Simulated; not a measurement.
# Ir2Sn2, PBEsol: a self-consistent calculation at fixed positions

Program: an electronic-structure code (development build), plane waves with its own PAW datasets. The cell is a known structure type with other elements put in, at an estimated volume. It was generated, and needn't be a real material.

## Input

Lengths are in Å, energies in eV and positions fractional. Keys for the starting density, mixing and convergence are left out.

```yaml
crystal:
  lattice:
    - [4.08235978, 0.0, 0.0]
    - [-2.04117989, 3.53543077, 0.0]
    - [0.0, 0.0, 5.41524311]
  atoms:
    - { symbol: Ir, position: [0.0, 0.0, 0.0] }
    - { symbol: Ir, position: [0.0, 0.0, 0.5] }
    - { symbol: Sn, position: [0.3333, 0.6667, 0.25] }
    - { symbol: Sn, position: [0.6666, 0.3333, 0.75] }
kpoints:
  mp_grid: { grid: [5, 5, 4], shift: [0.0, 0.0, 0.5] }
magnetization:
  spin_polarized: false
scf:
  occupations: { method: fermi_dirac, width: 0.0443 }
  lower_state_search: "off"
hamiltonian:
  pseudopotentials: { kind: paw }
  xc: pbesol
basis:
  ecutwfc: 420
```

## Result

- Free energy: -35498.3603 eV per cell, -8874.5901 eV per atom (its zero depends on the PAW datasets)
- Energy extrapolated to zero smearing: -35498.3525 eV per cell
- Valence electrons: 62
- k-points at the start of the run: 18
- Spin: not polarised

Electrons near each atom are the smooth valence density's integral over a sphere (radii in Å: Ir 1.40, Sn 1.40). The spheres may overlap, only waves up to 11 Å⁻¹ are summed, and the values aren't ionic charges.

| Atom | Electrons |
|---|---|
| Ir 1 | 16.12 |
| Ir 2 | 16.12 |
| Sn 3 | 12.42 |
| Sn 4 | 12.42 |

Long-wave Fourier components of the smooth valence density, as its integral over the cell times exp(-iG·r), in electrons:

| h k l | d, Å | Re | Im |
|---|---|---|---|
| 0 1 0 | 3.535 | 13.7 | 0.00 |
| 1 0 0 | 3.535 | 13.7 | 0.00 |
| 1 -1 0 | 3.535 | 13.7 | 0.00 |
| 0 1 1 | 2.960 | 13.9 | 0.00 |
| 0 1 -1 | 2.960 | -13.9 | 0.00 |
| 1 0 1 | 2.960 | -13.9 | 0.00 |
| 1 0 -1 | 2.960 | 13.9 | 0.00 |
| 1 -1 1 | 2.960 | 13.9 | 0.00 |
| 1 -1 -1 | 2.960 | -13.9 | 0.00 |
| 0 0 2 | 2.708 | 2.97 | 0.00 |
| 0 1 2 | 2.150 | 18.6 | 0.00 |
| 0 1 -2 | 2.150 | 18.6 | 0.00 |
| 1 0 2 | 2.150 | 18.6 | 0.00 |
| 1 0 -2 | 2.150 | 18.6 | 0.00 |

This state isn't known to be the ground state.
